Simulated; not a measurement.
# EuO, a composed functional +U: a self-consistent calculation at fixed positions

Program: an electronic-structure code (development build), plane waves with its own PAW datasets. The cell is strained, with displaced atoms. It was generated, and needn't be a real material.

## Input

Lengths are in Å, energies in eV and positions fractional. Keys for the starting density, mixing and convergence are left out.

```yaml
crystal:
  lattice:
    - [-0.040394, 2.576682, 2.542293]
    - [2.541186, -0.043669, 2.545567]
    - [2.515139, 2.553909, -0.017621]
  atoms:
    - { symbol: Eu, position: [0.988162, 0.003616, 0.991049] }
    - { symbol: O, position: [0.499056, 0.508578, 0.502349] }
kpoints:
  mp_grid: { grid: [6, 6, 6], shift: [0.0, 0.0, 0.5] }
magnetization:
  spin_polarized: true
scf:
  occupations: { method: fermi_dirac }
hamiltonian:
  pseudopotentials: { kind: paw }
  xc: { exchange: r2scan, correlation: pbe }
  hubbard:
    projectors: all-electron-ortho-atomic
    sites: [{ species: Eu, l: f, u_eff: 3.43 }]
basis:
  ecutwfc: 500
```

## Result

- Free energy: -9350.4175 eV per cell, -4675.2087 eV per atom (its zero depends on the PAW datasets)
- Energy extrapolated to zero smearing: -9350.4130 eV per cell
- Valence electrons: 23
- k-points at the start of the run: 108
- Spin: collinear
- Total spin moment of the cell: about 7.0 μB

Electrons near each atom are the smooth valence density's integral over a sphere (radii in Å: Eu 1.40, O 0.95). The spheres may overlap, only waves up to 11 Å⁻¹ are summed, and the values aren't ionic charges. The spin moments are the program's own, from other spheres that don't overlap.

| Atom | Electrons | Spin moment, μB |
|---|---|---|
| Eu 1 | 14.92 | 6.75 |
| O 2 | 5.68 | -0.10 |

Eigenvalues of the Hubbard occupation matrices (spin up; spin down):

- Eu 1 4f: 0.98 0.98 0.98 0.98 0.99 0.99 0.99; 0.00 0.00 0.00 0.00 0.00 0.00 0.00

Long-wave Fourier components of the smooth valence density, as its integral over the cell times exp(-iG·r), in electrons:

| h k l | d, Å | Re | Im |
|---|---|---|---|
| 0 1 0 | 2.987 | 5.21 | 0.02 |
| 1 0 0 | 2.982 | 5.17 | 0.70 |
| 0 0 1 | 2.947 | 5.13 | 0.61 |
| 1 1 1 | 2.920 | 5.05 | 1.31 |
| 1 0 1 | 2.586 | 12.6 | 1.07 |
| 1 1 0 | 2.553 | 12.5 | 0.23 |
| 0 1 1 | 2.548 | 12.5 | 0.00 |
| 1 -1 0 | 1.839 | 7.80 | 0.66 |
| 0 1 -1 | 1.824 | 7.70 | -0.51 |
| 2 1 1 | 1.809 | 7.51 | 0.76 |
| 1 0 -1 | 1.808 | 7.59 | 0.14 |
| 1 2 1 | 1.798 | 7.47 | 0.12 |
| 1 1 2 | 1.792 | 7.39 | 0.61 |
| 1 -1 1 | 1.570 | 1.76 | 0.49 |

This state isn't known to be the ground state.
